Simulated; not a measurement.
# KNi2In9, a composed functional: a self-consistent calculation at fixed positions

Program: an electronic-structure code (development build), plane waves with its own PAW datasets. The cell is strained, with displaced atoms. It was generated, and needn't be a real material.

## Input

Lengths are in Å, energies in eV and positions fractional. Keys for the starting density, mixing and convergence are left out.

```yaml
crystal:
  lattice:
    - [4.315754, 7.539714, 0.122031]
    - [-4.286454, 7.522798, 0.09248]
    - [0.014245, 0.059702, 4.254616]
  atoms:
    - { symbol: K, position: [0.995922, 0.994846, 0.028567] }
    - { symbol: Ni, position: [0.339362, 0.317796, 0.018096] }
    - { symbol: Ni, position: [0.671748, 0.664485, 0.972953] }
    - { symbol: In, position: [0.190368, 0.223365, 0.503761] }
    - { symbol: In, position: [0.790022, 0.412702, 0.47528] }
    - { symbol: In, position: [0.579892, 0.210374, 0.492299] }
    - { symbol: In, position: [0.809132, 0.771603, 0.525128] }
    - { symbol: In, position: [0.221241, 0.56787, 0.507765] }
    - { symbol: In, position: [0.415251, 0.785777, 0.519118] }
    - { symbol: In, position: [0.996524, 0.486495, 0.9915] }
    - { symbol: In, position: [0.513768, 0.488504, 0.972428] }
    - { symbol: In, position: [0.509377, 0.014907, 0.981891] }
kpoints:
  mp_grid: { grid: [3, 3, 4], shift: [0.0, 0.5, 0.5] }
magnetization:
  spin_polarized: false
scf:
  occupations: { method: methfessel_paxton, width: 0.0686 }
  lower_state_search: "off"
hamiltonian:
  pseudopotentials: { kind: paw }
  xc: { exchange: { pbe: 0.15, rpw86: 0.85 }, correlation: lda }
basis:
  ecutwfc: 420
```

## Result

- Free energy: -64609.8965 eV per cell, -5384.1580 eV per atom (its zero depends on the PAW datasets)
- Energy extrapolated to zero smearing: -64609.8968 eV per cell
- Valence electrons: 162
- k-points at the start of the run: 18
- Spin: not polarised

Electrons near each atom are the smooth valence density's integral over a sphere (radii in Å: K 1.40, Ni 1.38, In 1.40). The spheres may overlap, only waves up to 11 Å⁻¹ are summed, and the values aren't ionic charges.

| Atom | Electrons |
|---|---|
| K 1 | 7.85 |
| Ni 2 | 17.92 |
| Ni 3 | 17.81 |
| In 4 | 11.57 |
| In 5 | 11.58 |
| In 6 | 11.60 |
| In 7 | 11.58 |
| In 8 | 11.55 |
| In 9 | 11.51 |
| In 10 | 11.72 |
| In 11 | 11.69 |
| In 12 | 11.71 |

Long-wave Fourier components of the smooth valence density, as its integral over the cell times exp(-iG·r), in electrons:

| h k l | d, Å | Re | Im |
|---|---|---|---|
| 1 1 0 | 7.529 | -29.5 | 0.42 |
| 1 0 0 | 7.481 | -27.8 | 2.28 |
| 0 1 0 | 7.457 | -31.2 | -4.68 |
| 2 1 0 | 4.342 | 18.1 | -3.29 |
| 1 2 0 | 4.328 | 21.8 | 5.83 |
| 1 -1 0 | 4.301 | 20.9 | -3.24 |
| 0 0 1 | 4.253 | 8.14 | 4.38 |
| 2 2 0 | 3.764 | -2.41 | -2.21 |
| 1 1 1 | 3.749 | -10.6 | -2.58 |
| 2 0 0 | 3.741 | -2.56 | 0.53 |
| 1 0 1 | 3.729 | -15.1 | -1.08 |
| 0 2 0 | 3.728 | -7.76 | -0.10 |
| 0 1 1 | 3.708 | -15.0 | -3.44 |
| 0 1 -1 | 3.682 | -1.06 | -0.40 |

This state isn't known to be the ground state.
